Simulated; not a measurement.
# S6P2Br2, r2SCAN: a self-consistent calculation at fixed positions

Program: an electronic-structure code (development build), plane waves with its own PAW datasets. The cell is a known structure type with other elements put in, then strained and with its atoms displaced. It was generated, and needn't be a real material.

## Input

Lengths are in Å, energies in eV and positions fractional. Keys for the starting density, mixing and convergence are left out.

```yaml
crystal:
  lattice:
    - [0.007415, 7.049103, 0.017919]
    - [4.045539, -3.508559, 4.516772]
    - [4.077446, 3.517093, -4.538312]
  atoms:
    - { symbol: S, position: [0.511391, 0.306099, 0.28083] }
    - { symbol: S, position: [0.483902, 0.695718, 0.705124] }
    - { symbol: P, position: [0.334244, 0.339013, 0.655173] }
    - { symbol: P, position: [0.668564, 0.661058, 0.347749] }
    - { symbol: Br, position: [0.010626, 0.748623, 0.746249] }
    - { symbol: Br, position: [0.006283, 0.272047, 0.271607] }
    - { symbol: S, position: [0.477565, 0.250037, 0.781266] }
    - { symbol: S, position: [0.987262, 0.212833, 0.776122] }
    - { symbol: S, position: [0.548235, 0.768246, 0.207687] }
    - { symbol: S, position: [0.00553, 0.772369, 0.216812] }
kpoints:
  mp_grid: { grid: [3, 3, 3], shift: [0.0, 0.0, 0.0] }
magnetization:
  spin_polarized: false
scf:
  occupations: { method: fermi_dirac, width: 0.1229 }
  lower_state_search: "off"
hamiltonian:
  pseudopotentials: { kind: paw }
  xc: r2scan
basis:
  ecutwfc: 500
```

## Result

- Free energy: -12536.5076 eV per cell, -1253.6508 eV per atom (its zero depends on the PAW datasets)
- Energy extrapolated to zero smearing: -12536.2131 eV per cell
- Valence electrons: 60
- k-points at the start of the run: 14
- Spin: not polarised

Electrons near each atom are the smooth valence density's integral over a sphere (radii in Å: S 1.32, P 1.39, Br 1.40). The spheres may overlap, only waves up to 11 Å⁻¹ are summed, and the values aren't ionic charges.

| Atom | Electrons |
|---|---|
| S 1 | 5.30 |
| S 2 | 5.37 |
| P 3 | 5.41 |
| P 4 | 5.58 |
| Br 5 | 5.80 |
| Br 6 | 5.80 |
| S 7 | 5.24 |
| S 8 | 5.36 |
| S 9 | 5.19 |
| S 10 | 5.45 |

Long-wave Fourier components of the smooth valence density, as its integral over the cell times exp(-iG·r), in electrons:

| h k l | d, Å | Re | Im |
|---|---|---|---|
| 0 0 1 | 6.068 | -3.46 | 0.07 |
| 0 1 0 | 6.036 | -5.76 | 0.09 |
| 1 0 0 | 5.580 | -1.49 | 0.28 |
| 1 -1 1 | 5.553 | -2.03 | -0.87 |
| 1 0 1 | 5.330 | 10.2 | 0.17 |
| 1 -1 0 | 5.318 | 11.0 | -0.10 |
| 0 1 -1 | 4.536 | -0.38 | 0.02 |
| 0 1 1 | 4.061 | 5.54 | 1.07 |
| 2 -1 1 | 3.525 | 4.92 | -0.04 |
| 1 0 -1 | 3.464 | -2.83 | 0.30 |
| 1 1 0 | 3.455 | -0.03 | 0.41 |
| 1 -1 2 | 3.454 | -1.71 | 0.30 |
| 1 -2 1 | 3.439 | -2.09 | 0.39 |
| 1 -1 -1 | 3.286 | -2.77 | -0.52 |

This state isn't known to be the ground state.
